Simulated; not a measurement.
# Ge2S8Sr2Li4, PBE: a self-consistent calculation at fixed positions

Program: an electronic-structure code (development build), plane waves with its own PAW datasets. The cell is disordered. It was generated, and needn't be a real material.

## Input

Lengths are in Å, energies in eV and positions fractional. Keys for the starting density, mixing and convergence are left out.

```yaml
crystal:
  lattice:
    - [5.57906, -0.017627, 1.048438]
    - [-0.432125, 7.12848, 0.049358]
    - [-0.232874, -0.883608, 8.758223]
  atoms:
    - { symbol: Ge, position: [0.368426, 0.160383, 0.969264] }
    - { symbol: Ge, position: [0.967041, 0.219692, 0.179418] }
    - { symbol: S, position: [0.454613, 0.679467, 0.663287] }
    - { symbol: S, position: [0.059049, 0.299446, 0.467363] }
    - { symbol: S, position: [0.52375, 0.155306, 0.55078] }
    - { symbol: S, position: [0.1127, 0.929561, 0.281819] }
    - { symbol: S, position: [0.219364, 0.977764, 0.733828] }
    - { symbol: S, position: [0.68694, 0.923368, 0.122663] }
    - { symbol: S, position: [0.816196, 0.498666, 0.675977] }
    - { symbol: S, position: [0.663879, 0.901296, 0.843463] }
    - { symbol: Sr, position: [0.726752, 0.601563, 0.328085] }
    - { symbol: Sr, position: [0.296656, 0.610439, 0.048988] }
    - { symbol: Li, position: [0.443246, 0.2059, 0.269756] }
    - { symbol: Li, position: [0.211332, 0.355412, 0.739619] }
    - { symbol: Li, position: [0.797394, 0.400936, 0.961517] }
    - { symbol: Li, position: [0.88064, 0.943978, 0.562426] }
kpoints:
  mp_grid: { grid: [3, 3, 2], shift: [0.0, 0.0, 0.0] }
magnetization:
  spin_polarized: false
scf:
  occupations: { method: fermi_dirac }
  lower_state_search: "off"
hamiltonian:
  pseudopotentials: { kind: paw }
  xc: pbe
basis:
  ecutwfc: 420
```

## Result

- Free energy: -23717.2170 eV per cell, -1482.3261 eV per atom (its zero depends on the PAW datasets)
- Energy extrapolated to zero smearing: -23717.0695 eV per cell
- Valence electrons: 108
- k-points at the start of the run: 10
- Spin: not polarised

Electrons near each atom are the smooth valence density's integral over a sphere (radii in Å: Ge 1.40, S 1.32, Sr 1.40, Li 1.40). The spheres may overlap, only waves up to 11 Å⁻¹ are summed, and the values aren't ionic charges.

| Atom | Electrons |
|---|---|
| Ge 1 | 12.70 |
| Ge 2 | 12.73 |
| S 3 | 5.13 |
| S 4 | 5.10 |
| S 5 | 5.07 |
| S 6 | 5.24 |
| S 7 | 5.10 |
| S 8 | 5.18 |
| S 9 | 5.11 |
| S 10 | 5.11 |
| Sr 11 | 8.02 |
| Sr 12 | 8.01 |
| Li 13 | 2.71 |
| Li 14 | 2.65 |
| Li 15 | 2.57 |
| Li 16 | 2.60 |

Long-wave Fourier components of the smooth valence density, as its integral over the cell times exp(-iG·r), in electrons:

| h k l | d, Å | Re | Im |
|---|---|---|---|
| 0 0 1 | 8.665 | 11.9 | -7.18 |
| 0 1 0 | 7.104 | 8.42 | -14.8 |
| 0 1 -1 | 5.732 | 13.2 | -6.20 |
| 1 0 0 | 5.599 | -1.43 | -2.82 |
| 0 1 1 | 5.282 | -0.02 | -5.99 |
| 1 0 1 | 5.070 | -0.55 | -25.1 |
| 1 -1 0 | 4.503 | 5.75 | 2.34 |
| 1 0 -1 | 4.405 | -12.4 | 3.80 |
| 0 0 2 | 4.332 | -2.23 | -10.5 |
| 1 -1 1 | 4.319 | 5.24 | 0.53 |
| 1 1 0 | 4.299 | -10.8 | -14.6 |
| 1 1 1 | 3.959 | -10.3 | -2.51 |
| 0 1 -2 | 3.844 | 2.06 | -7.67 |
| 1 1 -1 | 3.752 | 1.84 | 11.6 |

This state isn't known to be the ground state.
